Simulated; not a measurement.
# Cu4O8H4, PBE +U: a self-consistent calculation at fixed positions

Program: an electronic-structure code (development build), plane waves with its own PAW datasets. The cell is a known structure type with other elements put in, at an estimated volume. It was generated, and needn't be a real material.

## Input

Lengths are in Å, energies in eV and positions fractional. Keys for the starting density, mixing and convergence are left out.

```yaml
crystal:
  lattice:
    - [4.67453909, -6.35960616, 0.0]
    - [1.5581797, 6.35960616, 0.0]
    - [0.0, 0.0, -3.93453034]
  atoms:
    - { symbol: Cu, position: [0.157, 0.529, 0.75], spin: 1.0 }
    - { symbol: Cu, position: [0.657, 0.029, 0.75], spin: 1.0 }
    - { symbol: Cu, position: [0.343, 0.971, 0.25], spin: 1.0 }
    - { symbol: Cu, position: [0.843, 0.471, 0.25], spin: 1.0 }
    - { symbol: O, position: [0.3574, 0.9278, 0.7074], spin: 0.0 }
    - { symbol: O, position: [0.8574, 0.4278, 0.7074], spin: 0.0 }
    - { symbol: O, position: [0.1426, 0.5722, 0.2074], spin: 0.0 }
    - { symbol: O, position: [0.6426, 0.0722, 0.2074], spin: 0.0 }
    - { symbol: O, position: [0.4631, 0.6107, 0.7098], spin: 0.0 }
    - { symbol: O, position: [0.9631, 0.1107, 0.7098], spin: 0.0 }
    - { symbol: O, position: [0.0369, 0.8893, 0.2098], spin: 0.0 }
    - { symbol: O, position: [0.5369, 0.3893, 0.2098], spin: 0.0 }
    - { symbol: H, position: [0.4972825, 0.5081515, 0.59239], spin: 0.0 }
    - { symbol: H, position: [0.9972825, 0.0081515, 0.59239], spin: 0.0 }
    - { symbol: H, position: [0.0027175, 0.9918485, 0.09239], spin: 0.0 }
    - { symbol: H, position: [0.5027175, 0.4918485, 0.09239], spin: 0.0 }
kpoints:
  mp_grid: { grid: [3, 4, 5], shift: [0.0, 0.5, 0.5] }
magnetization:
  spin_polarized: true
scf:
  occupations: { method: fermi_dirac }
hamiltonian:
  pseudopotentials: { kind: paw }
  xc: pbe
  hubbard:
    projectors: all-electron-ortho-atomic
    sites: [{ species: Cu, l: d, u_eff: 6.44 }]
basis:
  ecutwfc: 420
```

## Result

- Free energy: -31083.8601 eV per cell, -1942.7413 eV per atom (its zero depends on the PAW datasets)
- Energy extrapolated to zero smearing: -31083.7526 eV per cell
- Valence electrons: 128
- k-points at the start of the run: 18
- Spin: collinear
- Total spin moment of the cell: about 6.4 μB

Electrons near each atom are the smooth valence density's integral over a sphere (radii in Å: Cu 1.40, O 0.95, H 0.66). The spheres may overlap, only waves up to 11 Å⁻¹ are summed, and the values aren't ionic charges. The spin moments are the program's own, from other spheres that don't overlap.

| Atom | Electrons | Spin moment, μB |
|---|---|---|
| Cu 1 | 19.04 | 0.69 |
| Cu 2 | 19.04 | 0.69 |
| Cu 3 | 19.04 | 0.69 |
| Cu 4 | 19.04 | 0.69 |
| O 5 | 5.58 | 0.52 |
| O 6 | 5.58 | 0.52 |
| O 7 | 5.58 | 0.52 |
| O 8 | 5.58 | 0.52 |
| O 9 | 5.74 | 0.13 |
| O 10 | 5.74 | 0.13 |
| O 11 | 5.74 | 0.13 |
| O 12 | 5.74 | 0.13 |
| H 13 | 1.00 | 0.00 |
| H 14 | 1.00 | 0.00 |
| H 15 | 1.00 | 0.00 |
| H 16 | 1.00 | 0.00 |

Long-wave Fourier components of the smooth valence density, as its integral over the cell times exp(-iG·r), in electrons:

| h k l | d, Å | Re | Im |
|---|---|---|---|
| 1 -1 0 | 6.360 | -52.2 | 0.00 |
| 1 -1 1 | 3.346 | -50.4 | -1.88 |
| 1 -1 -1 | 3.346 | 50.4 | -1.88 |
| 2 -2 0 | 3.180 | 6.21 | 0.00 |
| 1 1 0 | 3.027 | -8.43 | 0.00 |
| 2 0 0 | 3.027 | -8.43 | 0.00 |
| 0 2 0 | 2.511 | 63.3 | 0.00 |
| 3 -1 0 | 2.511 | 63.3 | 0.00 |
| 2 -2 1 | 2.473 | 26.5 | -6.95 |
| 2 -2 -1 | 2.473 | -26.5 | -6.95 |
| 1 1 1 | 2.399 | -27.0 | 5.56 |
| 1 1 -1 | 2.399 | 27.0 | 5.56 |
| 2 0 1 | 2.399 | 27.0 | -5.56 |
| 2 0 -1 | 2.399 | -27.0 | -5.56 |

This state isn't known to be the ground state.
